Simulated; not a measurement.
# Ir4Nd2, a composed functional: a self-consistent calculation at fixed positions

Program: an electronic-structure code (development build), plane waves with its own PAW datasets. The cell matches entry 1538594 of the Crystallography Open Database, at 1.007 times its volume per atom.

## Input

Lengths are in Å, energies in eV and positions fractional. Keys for the starting density, mixing and convergence are left out.

```yaml
crystal:
  lattice:
    - [0.0, 3.81171786, 3.81171786]
    - [3.81171786, 0.0, 3.81171786]
    - [3.81171786, 3.81171786, 0.0]
  atoms:
    - { symbol: Ir, position: [0.625, 0.625, 0.625], spin: 1.0 }
    - { symbol: Ir, position: [0.125, 0.625, 0.625], spin: -1.0 }
    - { symbol: Ir, position: [0.625, 0.625, 0.125], spin: 1.0 }
    - { symbol: Ir, position: [0.625, 0.125, 0.625], spin: -1.0 }
    - { symbol: Nd, position: [0.0, 0.0, 0.0], spin: 3.0 }
    - { symbol: Nd, position: [0.25, 0.25, 0.25], spin: -3.0 }
kpoints:
  mp_grid: { grid: [2, 2, 2], shift: [0, 0, 0] }
magnetization:
  spin_polarized: true
scf:
  occupations: { method: fermi_dirac }
hamiltonian:
  pseudopotentials: { kind: paw }
  xc:
    exchange: pbe
    correlation: pbe
    exx: [{ coeff: 0.284, omega: 0.462 }, { coeff: 0.031 }]
basis:
  ecutwfc: 420
```

## Result

The hybrid ran on the mesh above. Its free energy and density were then corrected to a 4×4×4 mesh, by adding the change that a PBE run showed between the two meshes.

- Free energy: -62420.7788 eV per cell, -10403.4631 eV per atom (its zero depends on the PAW datasets)
- Valence electrons: 96
- Spin: collinear
- Total spin moment of the cell: about 0.4 μB

Electrons near each atom are the smooth valence density's integral over a sphere (radii in Å: Ir 1.40, Nd 1.40). The spheres may overlap, only waves up to 11 Å⁻¹ are summed, and the values aren't ionic charges. The spin moments are the program's own, from other spheres that don't overlap.

| Atom | Electrons | Spin moment, μB |
|---|---|---|
| Ir 1 | 16.15 | 0.12 |
| Ir 2 | 16.15 | 0.10 |
| Ir 3 | 16.15 | 0.10 |
| Ir 4 | 16.15 | 0.12 |
| Nd 5 | 11.55 | 3.01 |
| Nd 6 | 11.55 | -3.05 |

Long-wave Fourier components of the smooth valence density, as its integral over the cell times exp(-iG·r), in electrons:

| h k l | d, Å | Re | Im |
|---|---|---|---|
| 0 0 1 | 4.401 | -9.18 | 9.19 |
| 0 1 0 | 4.401 | -9.18 | 9.19 |
| 1 0 0 | 4.401 | -9.18 | 9.17 |
| 1 1 1 | 4.401 | -9.18 | -9.19 |
| 0 1 -1 | 2.695 | 11.0 | 0.00 |
| 1 0 -1 | 2.695 | 11.0 | 0.00 |
| 1 1 2 | 2.695 | 11.0 | 0.00 |
| 1 -1 0 | 2.695 | 11.0 | 0.00 |
| 1 2 1 | 2.695 | 11.0 | 0.00 |
| 2 1 1 | 2.695 | 11.0 | 0.00 |
| 0 1 2 | 2.299 | 14.5 | 14.5 |
| 0 2 1 | 2.299 | 14.5 | 14.5 |
| 1 0 2 | 2.299 | 14.4 | 14.4 |
| 1 1 -1 | 2.299 | 14.5 | -14.5 |

This state isn't known to be the ground state. An open f shell has many self-consistent states, and a run often ends in a higher one.
